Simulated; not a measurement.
# H4Ti2Fe2, PBE: a self-consistent calculation at fixed positions

Program: an electronic-structure code (development build), plane waves with its own PAW datasets. The cell matches entry 1525207 of the Crystallography Open Database, at 1.006 times its volume per atom.

## Input

Lengths are in Å, energies in eV and positions fractional. Keys for the starting density, mixing and convergence are left out.

```yaml
crystal:
  lattice:
    - [4.716872, 0.0, 0.0]
    - [-0.577576, 4.670275, 0.0]
    - [0.0, 0.0, 2.840343]
  atoms:
    - { symbol: H, position: [0.0, 0.0, 0.0] }
    - { symbol: Ti, position: [0.274, 0.231, 0.5] }
    - { symbol: Ti, position: [0.726, 0.769, 0.5] }
    - { symbol: H, position: [0.5, 0.0, 0.0] }
    - { symbol: H, position: [0.0, 0.5, 0.5] }
    - { symbol: H, position: [0.5, 0.5, 0.0] }
    - { symbol: Fe, position: [0.2, 0.736, 0.0] }
    - { symbol: Fe, position: [0.8, 0.264, 0.0] }
kpoints:
  mp_grid: { grid: [4, 4, 6], shift: [0.0, 0.0, 0.0] }
magnetization:
  spin_polarized: false
scf:
  occupations: { method: fermi_dirac }
  lower_state_search: "off"
hamiltonian:
  pseudopotentials: { kind: paw }
  xc: pbe
basis:
  ecutwfc: 420
```

## Result

- Free energy: -14025.7773 eV per cell, -1753.2222 eV per atom (its zero depends on the PAW datasets)
- Energy extrapolated to zero smearing: -14025.6795 eV per cell
- Valence electrons: 60
- k-points at the start of the run: 40
- Spin: not polarised

Electrons near each atom are the smooth valence density's integral over a sphere (radii in Å: H 0.66, Ti 1.40, Fe 1.40). The spheres may overlap, only waves up to 11 Å⁻¹ are summed, and the values aren't ionic charges.

| Atom | Electrons |
|---|---|
| H 1 | 0.77 |
| Ti 2 | 11.12 |
| Ti 3 | 11.12 |
| H 4 | 0.71 |
| H 5 | 0.69 |
| H 6 | 0.69 |
| Fe 7 | 16.12 |
| Fe 8 | 16.12 |

Long-wave Fourier components of the smooth valence density, as its integral over the cell times exp(-iG·r), in electrons:

| h k l | d, Å | Re | Im |
|---|---|---|---|
| 1 0 0 | 4.681 | 5.69 | 0.00 |
| 0 1 0 | 4.670 | -0.14 | 0.00 |
| 1 -1 0 | 3.530 | -8.52 | 0.00 |
| 1 1 0 | 3.120 | 6.58 | 0.00 |
| 0 0 1 | 2.840 | 9.51 | 0.00 |
| 1 0 1 | 2.428 | 6.90 | 0.00 |
| 1 0 -1 | 2.428 | 6.90 | 0.00 |
| 0 1 1 | 2.427 | -2.12 | 0.00 |
| 0 1 -1 | 2.427 | -2.12 | 0.00 |
| 2 0 0 | 2.341 | -24.7 | 0.00 |
| 0 2 0 | 2.335 | -28.2 | 0.00 |
| 1 -1 1 | 2.213 | -27.4 | 0.00 |
| 1 -1 -1 | 2.213 | -27.4 | 0.00 |
| 2 -1 0 | 2.204 | -13.8 | 0.00 |

This state isn't known to be the ground state.
